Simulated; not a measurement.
# Co2S5Cl2Sr3, r2SCAN: a self-consistent calculation at fixed positions

Program: an electronic-structure code (development build), plane waves with its own PAW datasets. The cell is a known structure type with other elements put in, at an estimated volume. It was generated, and needn't be a real material.

## Input

Lengths are in Å, energies in eV and positions fractional. Keys for the starting density, mixing and convergence are left out.

```yaml
crystal:
  lattice:
    - [0.0, 4.25236527, 0.0]
    - [4.25236527, 0.0, 0.0]
    - [2.12618263, 2.12618263, -13.45155767]
  atoms:
    - { symbol: Co, position: [0.92295, 0.92295, 0.1541] }
    - { symbol: Co, position: [0.07705, 0.07705, 0.8459] }
    - { symbol: S, position: [0.0, 0.0, 0.0] }
    - { symbol: S, position: [0.41182, 0.91182, 0.17636] }
    - { symbol: S, position: [0.91182, 0.41182, 0.17636] }
    - { symbol: S, position: [0.58818, 0.08818, 0.82364] }
    - { symbol: S, position: [0.08818, 0.58818, 0.82364] }
    - { symbol: Cl, position: [0.79525, 0.79525, 0.4095] }
    - { symbol: Cl, position: [0.20475, 0.20475, 0.5905] }
    - { symbol: Sr, position: [0.5, 0.5, 0.0] }
    - { symbol: Sr, position: [0.34453, 0.34453, 0.31094] }
    - { symbol: Sr, position: [0.65547, 0.65547, 0.68906] }
kpoints:
  mp_grid: { grid: [4, 4, 2], shift: [0.0, 0.0, 0.5] }
magnetization:
  spin_polarized: false
scf:
  occupations: { method: fermi_dirac, width: 0.0264 }
  lower_state_search: "off"
hamiltonian:
  pseudopotentials: { kind: paw }
  xc: r2scan
basis:
  ecutwfc: 500
```

## Result

- Free energy: -27640.0543 eV per cell, -2303.3379 eV per atom (its zero depends on the PAW datasets)
- Energy extrapolated to zero smearing: -27640.0413 eV per cell
- Valence electrons: 108
- k-points at the start of the run: 10
- Spin: not polarised

Electrons near each atom are the smooth valence density's integral over a sphere (radii in Å: Co 1.39, S 1.32, Cl 1.28, Sr 1.40). The spheres may overlap, only waves up to 11 Å⁻¹ are summed, and the values aren't ionic charges.

| Atom | Electrons |
|---|---|
| Co 1 | 17.64 |
| Co 2 | 17.64 |
| S 3 | 5.78 |
| S 4 | 5.69 |
| S 5 | 5.69 |
| S 6 | 5.69 |
| S 7 | 5.69 |
| Cl 8 | 6.20 |
| Cl 9 | 6.20 |
| Sr 10 | 8.05 |
| Sr 11 | 8.09 |
| Sr 12 | 8.09 |

Long-wave Fourier components of the smooth valence density, as its integral over the cell times exp(-iG·r), in electrons:

| h k l | d, Å | Re | Im |
|---|---|---|---|
| 0 0 1 | 13.452 | 25.9 | 0.00 |
| 0 0 2 | 6.726 | -16.9 | 0.00 |
| 0 0 3 | 4.484 | -20.6 | 0.00 |
| 0 1 0 | 4.200 | 18.7 | 0.00 |
| 0 1 1 | 4.200 | 18.7 | 0.00 |
| 1 0 0 | 4.200 | 18.7 | 0.00 |
| 1 0 1 | 4.200 | 18.7 | 0.00 |
| 0 1 2 | 3.842 | 5.58 | 0.00 |
| 0 1 -1 | 3.842 | 5.58 | 0.00 |
| 1 0 2 | 3.842 | 5.58 | 0.00 |
| 1 0 -1 | 3.842 | 5.58 | 0.00 |
| 0 0 4 | 3.363 | -19.5 | 0.00 |
| 0 1 3 | 3.336 | -15.3 | 0.00 |
| 0 1 -2 | 3.336 | -15.3 | 0.00 |

This state isn't known to be the ground state.
